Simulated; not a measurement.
# Rb2GeCl6, a composed functional: a self-consistent calculation at fixed positions

Program: an electronic-structure code (development build), plane waves with its own PAW datasets. The cell is a known structure type with other elements put in, then strained and with its atoms displaced. It was generated, and needn't be a real material.

## Input

Lengths are in Å, energies in eV and positions fractional. Keys for the starting density, mixing and convergence are left out.

```yaml
crystal:
  lattice:
    - [-0.000423, 5.126236, 5.130072]
    - [5.128154, -0.00089, 5.13054]
    - [5.128021, 5.12657, -0.000757]
  atoms:
    - { symbol: Rb, position: [0.244001, 0.254295, 0.255981] }
    - { symbol: Rb, position: [0.735995, 0.760875, 0.758623] }
    - { symbol: Ge, position: [0.996991, 0.996692, 0.995939] }
    - { symbol: Cl, position: [0.759988, 0.23853, 0.241749] }
    - { symbol: Cl, position: [0.243437, 0.757793, 0.231071] }
    - { symbol: Cl, position: [0.247694, 0.7596, 0.747377] }
    - { symbol: Cl, position: [0.769, 0.228802, 0.759592] }
    - { symbol: Cl, position: [0.237091, 0.244048, 0.75615] }
    - { symbol: Cl, position: [0.758172, 0.749597, 0.251065] }
kpoints:
  mp_grid: { grid: [2, 2, 2], shift: [0, 0, 0] }
magnetization:
  spin_polarized: false
scf:
  occupations: { method: fermi_dirac }
hamiltonian:
  pseudopotentials: { kind: paw }
  xc:
    exchange: hjs_pbesol
    correlation: pbesol
    exx: { coeff: 0.312, omega: 0.254 }
basis:
  ecutwfc: 420
```

## Result

The hybrid ran on the mesh above. Its free energy and density were then corrected to a 3×3×3 mesh, by adding the change that a PBEsol run showed between the two meshes.

- Free energy: -17167.4450 eV per cell, -1907.4939 eV per atom (its zero depends on the PAW datasets)
- Valence electrons: 74
- k-points at the start of the run: 8
- Spin: not polarised

Electrons near each atom are the smooth valence density's integral over a sphere (radii in Å: Rb 1.40, Ge 1.40, Cl 1.28). The spheres may overlap, only waves up to 11 Å⁻¹ are summed, and the values aren't ionic charges.

| Atom | Electrons |
|---|---|
| Rb 1 | 7.44 |
| Rb 2 | 7.44 |
| Ge 3 | 12.53 |
| Cl 4 | 6.16 |
| Cl 5 | 6.16 |
| Cl 6 | 6.16 |
| Cl 7 | 6.17 |
| Cl 8 | 6.16 |
| Cl 9 | 6.15 |

Long-wave Fourier components of the smooth valence density, as the integral over the cell of the density times exp(-iG·r), in electrons:

| h k l | d, Å | Re | Im |
|---|---|---|---|
| 0 1 0 | 5.923 | 14.6 | 0.30 |
| 0 0 1 | 5.922 | 13.8 | 0.33 |
| 1 0 0 | 5.922 | 14.1 | 0.13 |
| 1 1 1 | 5.921 | 14.4 | 0.80 |
| 1 1 0 | 5.131 | 9.75 | -0.29 |
| 0 1 1 | 5.128 | 9.79 | 2.09 |
| 1 0 1 | 5.127 | 9.93 | 0.43 |
| 1 0 -1 | 3.627 | 11.6 | 0.64 |
| 0 1 -1 | 3.627 | 11.8 | -0.80 |
| 1 2 1 | 3.627 | 11.7 | 0.26 |
| 2 1 1 | 3.626 | 11.9 | 0.96 |
| 1 -1 0 | 3.626 | 11.8 | 2.04 |
| 1 1 2 | 3.626 | 11.8 | -0.91 |
| 1 1 -1 | 3.094 | 9.41 | 0.05 |

This state isn't known to be the ground state.
